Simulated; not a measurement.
# W3Al6, r2SCAN +U: a self-consistent calculation at fixed positions

Program: an electronic-structure code (development build), plane waves with its own PAW datasets. The cell is strained, with displaced atoms. It was generated, and needn't be a real material.

## Input

Lengths are in Å, energies in eV and positions fractional. Keys for the starting density, mixing and convergence are left out.

```yaml
crystal:
  lattice:
    - [4.875838, 0.020548, 0.004216]
    - [-2.420123, 4.225661, 0.003821]
    - [0.005872, 0.009536, 6.751404]
  atoms:
    - { symbol: W, position: [0.494255, 0.48994, 0.150276] }
    - { symbol: W, position: [0.988761, 0.506009, 0.83857] }
    - { symbol: W, position: [0.474626, 0.976399, 0.511403] }
    - { symbol: Al, position: [0.826866, 0.144016, 0.150754] }
    - { symbol: Al, position: [0.674724, 0.857217, 0.826439] }
    - { symbol: Al, position: [0.842995, 0.680235, 0.499176] }
    - { symbol: Al, position: [0.14953, 0.83587, 0.159383] }
    - { symbol: Al, position: [0.303719, 0.16595, 0.820719] }
    - { symbol: Al, position: [0.180614, 0.344852, 0.503975] }
kpoints:
  mp_grid: { grid: [4, 4, 3], shift: [0.0, 0.0, 0.0] }
magnetization:
  spin_polarized: false
scf:
  occupations: { method: fermi_dirac, width: 0.0139 }
  lower_state_search: "off"
hamiltonian:
  pseudopotentials: { kind: paw }
  xc: r2scan
  hubbard:
    projectors: all-electron-ortho-atomic
    sites: [{ species: W, l: d, u_eff: 3.49 }]
basis:
  ecutwfc: 500
```

## Result

- Free energy: -34421.0395 eV per cell, -3824.5599 eV per atom (its zero depends on the PAW datasets)
- Energy extrapolated to zero smearing: -34421.0384 eV per cell
- Valence electrons: 60
- k-points at the start of the run: 26
- Spin: not polarised

Electrons near each atom are the smooth valence density's integral over a sphere (radii in Å: W 1.40, Al 1.40). The spheres may overlap, only waves up to 11 Å⁻¹ are summed, and the values aren't ionic charges.

| Atom | Electrons |
|---|---|
| W 1 | 12.40 |
| W 2 | 12.48 |
| W 3 | 12.47 |
| Al 4 | 2.42 |
| Al 5 | 2.56 |
| Al 6 | 2.41 |
| Al 7 | 2.45 |
| Al 8 | 2.55 |
| Al 9 | 2.42 |

Eigenvalues of the Hubbard occupation matrices (for one spin):

- W 1 5d: 0.37 0.52 0.53 0.56 0.63
- W 2 5d: 0.34 0.53 0.57 0.58 0.61
- W 3 5d: 0.39 0.50 0.56 0.59 0.62

Long-wave Fourier components of the smooth valence density, as its integral over the cell times exp(-iG·r), in electrons:

| h k l | d, Å | Re | Im |
|---|---|---|---|
| 0 0 1 | 6.751 | 1.46 | 1.72 |
| 1 0 0 | 4.241 | -8.22 | -1.34 |
| 0 1 0 | 4.236 | -8.32 | 1.33 |
| 1 -1 0 | 4.210 | -8.16 | -1.27 |
| 1 0 1 | 3.596 | 6.91 | 14.2 |
| 0 1 1 | 3.593 | -17.1 | -1.22 |
| 1 0 -1 | 3.587 | 8.07 | -10.7 |
| 0 1 -1 | 3.584 | -15.9 | -1.92 |
| 1 -1 1 | 3.573 | 8.75 | -14.0 |
| 1 -1 -1 | 3.572 | 7.95 | 13.2 |
| 0 0 2 | 3.376 | 2.05 | -1.91 |
| 1 0 2 | 2.645 | -7.33 | 10.9 |
| 0 1 2 | 2.643 | 9.77 | 0.34 |
| 1 0 -2 | 2.638 | -5.92 | -13.1 |

This state isn't known to be the ground state.
